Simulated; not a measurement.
# Hg2La2Cs2Se6, r2SCAN: a self-consistent calculation at fixed positions

Program: an electronic-structure code (development build), plane waves with its own PAW datasets. The cell is disordered. It was generated, and needn't be a real material.

## Input

Lengths are in Å, energies in eV and positions fractional. Keys for the starting density, mixing and convergence are left out.

```yaml
crystal:
  lattice:
    - [7.193388, -0.377049, 0.296855]
    - [-0.477953, 8.05767, 0.402794]
    - [-1.047214, 1.785685, 7.263561]
  atoms:
    - { symbol: Hg, position: [0.416837, 0.013592, 0.531892] }
    - { symbol: Hg, position: [0.471317, 0.347651, 0.26562] }
    - { symbol: La, position: [0.808935, 0.493015, 0.830014] }
    - { symbol: La, position: [0.036242, 0.155651, 0.258018] }
    - { symbol: Cs, position: [0.031243, 0.976667, 0.814127] }
    - { symbol: Cs, position: [0.600038, 0.790684, 0.253994] }
    - { symbol: Se, position: [0.922042, 0.475445, 0.392791] }
    - { symbol: Se, position: [0.367487, 0.372047, 0.630343] }
    - { symbol: Se, position: [0.178384, 0.567629, 0.123598] }
    - { symbol: Se, position: [0.393132, 0.714459, 0.833814] }
    - { symbol: Se, position: [0.5881, 0.118931, 0.83441] }
    - { symbol: Se, position: [0.205777, 0.679283, 0.509307] }
kpoints:
  mp_grid: { grid: [3, 3, 3], shift: [0.5, 0.0, 0.0] }
magnetization:
  spin_polarized: false
scf:
  occupations: { method: fermi_dirac, width: 0.0195 }
  lower_state_search: "off"
hamiltonian:
  pseudopotentials: { kind: paw }
  xc: r2scan
basis:
  ecutwfc: 500
```

## Result

- Free energy: -84430.4213 eV per cell, -7035.8684 eV per atom (its zero depends on the PAW datasets)
- Energy extrapolated to zero smearing: -84430.4186 eV per cell
- Valence electrons: 176
- k-points at the start of the run: 14
- Spin: not polarised

Electrons near each atom are the smooth valence density's integral over a sphere (radii in Å: Hg 1.40, La 1.40, Cs 1.40, Se 1.40). The spheres may overlap, only waves up to 11 Å⁻¹ are summed, and the values aren't ionic charges.

| Atom | Electrons |
|---|---|
| Hg 1 | 18.63 |
| Hg 2 | 18.57 |
| La 3 | 8.04 |
| La 4 | 8.11 |
| Cs 5 | 6.68 |
| Cs 6 | 6.69 |
| Se 7 | 14.91 |
| Se 8 | 14.82 |
| Se 9 | 14.91 |
| Se 10 | 14.89 |
| Se 11 | 14.93 |
| Se 12 | 14.85 |

Long-wave Fourier components of the smooth valence density, as its integral over the cell times exp(-iG·r), in electrons:

| h k l | d, Å | Re | Im |
|---|---|---|---|
| 0 1 0 | 7.705 | -24.9 | -5.55 |
| 0 0 1 | 7.199 | -24.2 | 1.56 |
| 1 0 0 | 7.141 | -31.7 | -36.5 |
| 0 1 1 | 6.210 | -8.40 | 28.8 |
| 1 -1 0 | 5.462 | -35.5 | -2.83 |
| 1 0 -1 | 5.295 | 4.79 | 36.4 |
| 1 -1 -1 | 5.040 | 7.13 | 30.0 |
| 1 1 0 | 5.039 | -1.48 | 23.6 |
| 1 0 1 | 4.871 | 5.26 | -2.29 |
| 0 1 -1 | 4.645 | 9.08 | -17.4 |
| 1 1 1 | 4.397 | 18.7 | 11.0 |
| 1 1 -1 | 3.903 | 13.3 | -4.36 |
| 0 2 1 | 3.885 | 2.65 | -15.5 |
| 1 -1 1 | 3.885 | 8.12 | 7.91 |

This state isn't known to be the ground state.
